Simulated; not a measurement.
# SnSi2Mn2, r2SCAN: a self-consistent calculation at fixed positions

Program: an electronic-structure code (development build), plane waves with its own PAW datasets. The cell is a known structure type with other elements put in, then strained and with its atoms displaced. It was generated, and needn't be a real material.

## Input

Lengths are in Å, energies in eV and positions fractional. Keys for the starting density, mixing and convergence are left out.

```yaml
crystal:
  lattice:
    - [0.088631, 4.005566, 0.004714]
    - [3.777613, 0.088631, -0.044469]
    - [1.992414, 2.040814, -5.307305]
  atoms:
    - { symbol: Sn, position: [0.981792, 0.045555, 0.995981] }
    - { symbol: Si, position: [0.385469, 0.355396, 0.245988] }
    - { symbol: Si, position: [0.64165, 0.623625, 0.727248] }
    - { symbol: Mn, position: [0.728576, 0.27427, 0.502103] }
    - { symbol: Mn, position: [0.28097, 0.753666, 0.492792] }
kpoints:
  mp_grid: { grid: [5, 5, 4], shift: [0.5, 0.0, 0.0] }
magnetization:
  spin_polarized: false
scf:
  occupations: { method: gaussian, width: 0.0281 }
  lower_state_search: "off"
hamiltonian:
  pseudopotentials: { kind: paw }
  xc: r2scan
basis:
  ecutwfc: 500
```

## Result

- Free energy: -15121.6978 eV per cell, -3024.3396 eV per atom (its zero depends on the PAW datasets)
- Energy extrapolated to zero smearing: -15121.6961 eV per cell
- Valence electrons: 52
- k-points at the start of the run: 51
- Spin: not polarised

Electrons near each atom are the smooth valence density's integral over a sphere (radii in Å: Sn 1.40, Si 1.40, Mn 1.40). The spheres may overlap, only waves up to 11 Å⁻¹ are summed, and the values aren't ionic charges.

| Atom | Electrons |
|---|---|
| Sn 1 | 12.12 |
| Si 2 | 3.72 |
| Si 3 | 3.88 |
| Mn 4 | 14.99 |
| Mn 5 | 14.98 |

Long-wave Fourier components of the smooth valence density, as its integral over the cell times exp(-iG·r), in electrons:

| h k l | d, Å | Re | Im |
|---|---|---|---|
| 0 0 1 | 5.286 | -15.4 | -0.15 |
| 1 0 0 | 3.747 | 3.16 | 1.42 |
| 1 0 1 | 3.739 | 10.3 | 1.28 |
| 0 1 1 | 3.581 | 8.89 | -2.92 |
| 0 1 0 | 3.529 | 5.28 | -2.61 |
| 1 1 1 | 2.811 | -10.5 | 1.06 |
| 1 -1 0 | 2.685 | -10.6 | 1.49 |
| 1 0 -1 | 2.649 | 12.1 | 0.27 |
| 0 0 2 | 2.643 | 24.9 | 0.72 |
| 1 0 2 | 2.641 | 6.25 | 1.28 |
| 0 1 2 | 2.606 | 5.56 | -1.25 |
| 0 1 -1 | 2.547 | 8.23 | -2.17 |
| 1 1 2 | 2.497 | 24.9 | -2.43 |
| 1 1 0 | 2.466 | 24.4 | -3.29 |

This state isn't known to be the ground state.
